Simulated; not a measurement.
# CaPdMo3, HSE06: a self-consistent calculation at fixed positions

Program: an electronic-structure code (development build), plane waves with its own PAW datasets. The cell is a known structure type with other elements put in, at an estimated volume. It was generated, and needn't be a real material.

## Input

Lengths are in Å, energies in eV and positions fractional. Keys for the starting density, mixing and convergence are left out.

```yaml
crystal:
  lattice:
    - [0.0, 4.321177, 0.0]
    - [4.321177, 0.0, 0.0]
    - [2.160588, 2.160588, -5.06543]
  atoms:
    - { symbol: Ca, position: [0.0, 0.0, 0.0] }
    - { symbol: Pd, position: [0.642, 0.642, 0.716] }
    - { symbol: Mo, position: [0.745, 0.245, 0.51] }
    - { symbol: Mo, position: [0.245, 0.745, 0.51] }
    - { symbol: Mo, position: [0.409, 0.409, 0.182] }
kpoints:
  mp_grid: { grid: [3, 3, 2], shift: [0, 0, 0] }
magnetization:
  spin_polarized: false
scf:
  occupations: { method: fermi_dirac }
hamiltonian:
  pseudopotentials: { kind: paw }
  xc: hse06
basis:
  ecutwfc: 420
```

## Result

The hybrid ran on the mesh above. Its free energy and density were then corrected to a 5×5×4 mesh, by adding the change that a PBE run showed between the two meshes.

- Free energy: -23662.9945 eV per cell, -4732.5989 eV per atom (its zero depends on the PAW datasets)
- Valence electrons: 70
- k-points at the start of the run: 8
- Spin: not polarised

Electrons near each atom are the smooth valence density's integral over a sphere (radii in Å: Ca 1.40, Pd 1.40, Mo 1.40). The spheres may overlap, only waves up to 11 Å⁻¹ are summed, and the values aren't ionic charges.

| Atom | Electrons |
|---|---|
| Ca 1 | 8.50 |
| Pd 2 | 18.17 |
| Mo 3 | 12.77 |
| Mo 4 | 12.77 |
| Mo 5 | 12.74 |

Long-wave Fourier components of the smooth valence density, as its integral over the cell times exp(-iG·r), in electrons:

| h k l | d, Å | Re | Im |
|---|---|---|---|
| 0 0 1 | 5.065 | -13.1 | 6.06 |
| 0 1 0 | 3.975 | -10.0 | 5.49 |
| 0 1 1 | 3.975 | -10.0 | -5.48 |
| 1 0 0 | 3.975 | -10.0 | 5.49 |
| 1 0 1 | 3.975 | -10.0 | -5.48 |
| 1 1 1 | 3.055 | 9.58 | 0.00 |
| 1 -1 0 | 3.055 | 9.61 | 0.00 |
| 0 1 2 | 2.661 | 15.4 | 1.88 |
| 1 0 2 | 2.661 | 15.4 | 1.88 |
| 0 1 -1 | 2.661 | 15.4 | -1.88 |
| 1 0 -1 | 2.661 | 15.4 | -1.88 |
| 1 1 0 | 2.616 | 18.4 | -3.31 |
| 1 1 2 | 2.616 | 18.4 | 3.30 |
| 1 -1 1 | 2.616 | 18.4 | 3.31 |

This state isn't known to be the ground state.
